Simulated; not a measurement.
# Sm3Pt3Mg3, PBE: a self-consistent calculation at fixed positions

Program: an electronic-structure code (development build), plane waves with its own PAW datasets. The cell is strained, with displaced atoms. It was generated, and needn't be a real material.

## Input

Lengths are in Å, energies in eV and positions fractional. Keys for the starting density, mixing and convergence are left out.

```yaml
crystal:
  lattice:
    - [3.77683, 6.64493, 0.041043]
    - [-3.765029, 6.638116, 0.020744]
    - [0.011182, 0.019651, 4.225603]
  atoms:
    - { symbol: Sm, position: [0.46271, 0.540838, 0.01198], spin: 5.0 }
    - { symbol: Sm, position: [0.548618, 0.022901, 0.955588], spin: 5.0 }
    - { symbol: Sm, position: [0.019028, 0.39624, 0.949962], spin: 5.0 }
    - { symbol: Pt, position: [0.000122, 0.037499, 0.956135] }
    - { symbol: Mg, position: [0.761735, 0.236393, 0.46439] }
    - { symbol: Mg, position: [0.242597, 0.970466, 0.546366] }
    - { symbol: Mg, position: [0.972934, 0.757793, 0.453429] }
    - { symbol: Pt, position: [0.335725, 0.319173, 0.468808] }
    - { symbol: Pt, position: [0.615023, 0.692484, 0.445306] }
kpoints:
  mp_grid: { grid: [3, 3, 4], shift: [0.0, 0.0, 0.0] }
magnetization:
  spin_polarized: true
scf:
  occupations: { method: gaussian, width: 0.2182 }
hamiltonian:
  pseudopotentials: { kind: paw }
  xc: pbe
basis:
  ecutwfc: 420
```

## Result

- Free energy: -68080.3875 eV per cell, -7564.4875 eV per atom (its zero depends on the PAW datasets)
- Energy extrapolated to zero smearing: -68080.1086 eV per cell
- Valence electrons: 132
- k-points at the start of the run: 19
- Spin: collinear
- Total spin moment of the cell: about 17.8 μB

Electrons near each atom are the smooth valence density's integral over a sphere (radii in Å: Sm 1.40, Pt 1.40, Mg 1.40). The spheres may overlap, only waves up to 11 Å⁻¹ are summed, and the values aren't ionic charges. The spin moments are the program's own, from other spheres that don't overlap.

| Atom | Electrons | Spin moment, μB |
|---|---|---|
| Sm 1 | 13.80 | 5.52 |
| Sm 2 | 13.78 | 5.56 |
| Sm 3 | 13.78 | 5.55 |
| Pt 4 | 17.02 | -0.02 |
| Mg 5 | 9.09 | 0.02 |
| Mg 6 | 9.29 | 0.01 |
| Mg 7 | 8.85 | 0.02 |
| Pt 8 | 17.00 | -0.06 |
| Pt 9 | 17.00 | -0.06 |

Long-wave Fourier components of the smooth valence density, as its integral over the cell times exp(-iG·r), in electrons:

| h k l | d, Å | Re | Im |
|---|---|---|---|
| 1 1 0 | 6.641 | 0.55 | -6.65 |
| 1 0 0 | 6.563 | -7.02 | -2.39 |
| 0 1 0 | 6.553 | 2.80 | -8.45 |
| 0 0 1 | 4.225 | -3.87 | 0.38 |
| 2 1 0 | 3.821 | 15.7 | 3.22 |
| 1 2 0 | 3.815 | 18.9 | -0.71 |
| 1 -1 0 | 3.771 | 21.3 | 7.73 |
| 1 1 1 | 3.580 | 11.2 | -3.72 |
| 1 0 1 | 3.568 | 14.0 | 7.75 |
| 0 1 -1 | 3.551 | 0.00 | -17.4 |
| 0 1 1 | 3.551 | 10.3 | 0.18 |
| 1 1 -1 | 3.550 | 4.05 | -2.41 |
| 1 0 -1 | 3.538 | 5.29 | -6.02 |
| 2 2 0 | 3.321 | 11.0 | -13.2 |

This state isn't known to be the ground state. An open f shell has many self-consistent states, and a run often ends in a higher one.
